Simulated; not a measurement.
# NCsCa3, PBE: a self-consistent calculation at fixed positions

Program: an electronic-structure code (development build), plane waves with its own PAW datasets. The cell is a known structure type with other elements put in, then strained and with its atoms displaced. It was generated, and needn't be a real material.

## Input

Lengths are in Å, energies in eV and positions fractional. Keys for the starting density, mixing and convergence are left out.

```yaml
crystal:
  lattice:
    - [5.185237, 0.117163, -0.079541]
    - [0.117163, 5.358232, -0.058921]
    - [-0.079541, -0.058921, 4.949938]
  atoms:
    - { symbol: "N", position: [0.491307, 0.522857, 0.506392] }
    - { symbol: Cs, position: [0.011963, 0.978077, 0.992149] }
    - { symbol: Ca, position: [0.003646, 0.510371, 0.501647] }
    - { symbol: Ca, position: [0.500668, 0.001487, 0.500138] }
    - { symbol: Ca, position: [0.491696, 0.481276, 0.001535] }
kpoints:
  mp_grid: { grid: [4, 4, 4], shift: [0.0, 0.0, 0.0] }
magnetization:
  spin_polarized: false
scf:
  occupations: { method: fermi_dirac }
  lower_state_search: "off"
hamiltonian:
  pseudopotentials: { kind: paw }
  xc: pbe
basis:
  ecutwfc: 420
```

## Result

- Free energy: -11504.7391 eV per cell, -2300.9478 eV per atom (its zero depends on the PAW datasets)
- Energy extrapolated to zero smearing: -11504.6624 eV per cell
- Valence electrons: 44
- k-points at the start of the run: 36
- Spin: not polarised

Electrons near each atom are the smooth valence density's integral over a sphere (radii in Å: N 1.02, Cs 1.40, Ca 1.40). The spheres may overlap, only waves up to 11 Å⁻¹ are summed, and the values aren't ionic charges.

| Atom | Electrons |
|---|---|
| N 1 | 4.60 |
| Cs 2 | 6.74 |
| Ca 3 | 8.49 |
| Ca 4 | 8.47 |
| Ca 5 | 8.53 |

Long-wave Fourier components of the smooth valence density, as its integral over the cell times exp(-iG·r), in electrons:

| h k l | d, Å | Re | Im |
|---|---|---|---|
| 0 1 0 | 5.353 | -6.45 | 1.00 |
| 1 0 0 | 5.180 | -6.49 | -1.26 |
| 0 0 1 | 4.947 | -6.46 | 0.47 |
| 1 1 0 | 3.807 | 1.69 | 1.69 |
| 0 1 -1 | 3.674 | 1.66 | -1.19 |
| 1 -1 0 | 3.643 | 1.49 | -0.76 |
| 1 0 -1 | 3.634 | 1.55 | -0.45 |
| 0 1 1 | 3.594 | 1.48 | -1.12 |
| 1 0 1 | 3.524 | 1.52 | -0.12 |
| 1 1 -1 | 3.074 | 16.4 | 0.73 |
| 1 1 1 | 2.963 | 15.8 | 1.03 |
| 1 -1 -1 | 2.943 | 15.8 | -1.54 |
| 1 -1 1 | 2.924 | 15.7 | -1.21 |
| 0 2 0 | 2.677 | 20.4 | 0.16 |

This state isn't known to be the ground state.
